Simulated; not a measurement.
# Sr2Se2Br2, PBEsol: a self-consistent calculation at fixed positions

Program: an electronic-structure code (development build), plane waves with its own PAW datasets. The cell is a known structure type with other elements put in, at an estimated volume, with no exact symmetry. It was generated, and needn't be a real material.

## Input

Lengths are in Å, energies in eV and positions fractional. Keys for the starting density, mixing and convergence are left out.

```yaml
crystal:
  lattice:
    - [4.46686717, 0.06969423, 0.06368305]
    - [0.06969423, 4.46838988, -0.03588383]
    - [0.10739357, -0.06051314, 7.78227176]
  atoms:
    - { symbol: Sr, position: [0.242022, 0.274845, 0.172309] }
    - { symbol: Sr, position: [0.759794, 0.675821, 0.841355] }
    - { symbol: Se, position: [0.753182, 0.241915, 0.031001] }
    - { symbol: Se, position: [0.301166, 0.759296, 0.01219] }
    - { symbol: Br, position: [0.203858, 0.139524, 0.647318] }
    - { symbol: Br, position: [0.793022, 0.802223, 0.332593] }
kpoints:
  mp_grid: { grid: [4, 4, 3], shift: [0.0, 0.5, 0.0] }
magnetization:
  spin_polarized: false
scf:
  occupations: { method: fermi_dirac, width: 0.1074 }
  lower_state_search: "off"
hamiltonian:
  pseudopotentials: { kind: paw }
  xc: pbesol
basis:
  ecutwfc: 420
```

## Result

- Free energy: -23308.8877 eV per cell, -3884.8146 eV per atom (its zero depends on the PAW datasets)
- Energy extrapolated to zero smearing: -23308.8023 eV per cell
- Valence electrons: 66
- k-points at the start of the run: 24
- Spin: not polarised

Electrons near each atom are the smooth valence density's integral over a sphere (radii in Å: Sr 1.40, Se 1.40, Br 1.40). The spheres may overlap, only waves up to 11 Å⁻¹ are summed, and the values aren't ionic charges.

| Atom | Electrons |
|---|---|
| Sr 1 | 8.55 |
| Sr 2 | 8.41 |
| Se 3 | 15.38 |
| Se 4 | 15.36 |
| Br 5 | 6.00 |
| Br 6 | 6.02 |

Long-wave Fourier components of the smooth valence density, as its integral over the cell times exp(-iG·r), in electrons:

| h k l | d, Å | Re | Im |
|---|---|---|---|
| 0 0 1 | 7.779 | 31.6 | -4.85 |
| 0 1 0 | 4.466 | 1.98 | 0.16 |
| 1 0 0 | 4.464 | -0.52 | 0.62 |
| 1 0 1 | 3.920 | -6.79 | 1.56 |
| 0 1 -1 | 3.901 | 2.28 | 0.90 |
| 0 0 2 | 3.890 | 15.0 | -6.62 |
| 0 1 1 | 3.846 | -8.07 | -0.36 |
| 1 0 -1 | 3.825 | -2.51 | 0.96 |
| 1 1 0 | 3.208 | 7.96 | -6.19 |
| 1 -1 0 | 3.109 | -7.27 | 1.24 |
| 1 1 1 | 2.975 | 23.3 | -5.48 |
| 1 0 2 | 2.975 | -14.6 | 0.29 |
| 0 1 -2 | 2.957 | 15.7 | 3.32 |
| 1 1 -1 | 2.957 | 13.4 | -2.23 |

This state isn't known to be the ground state.
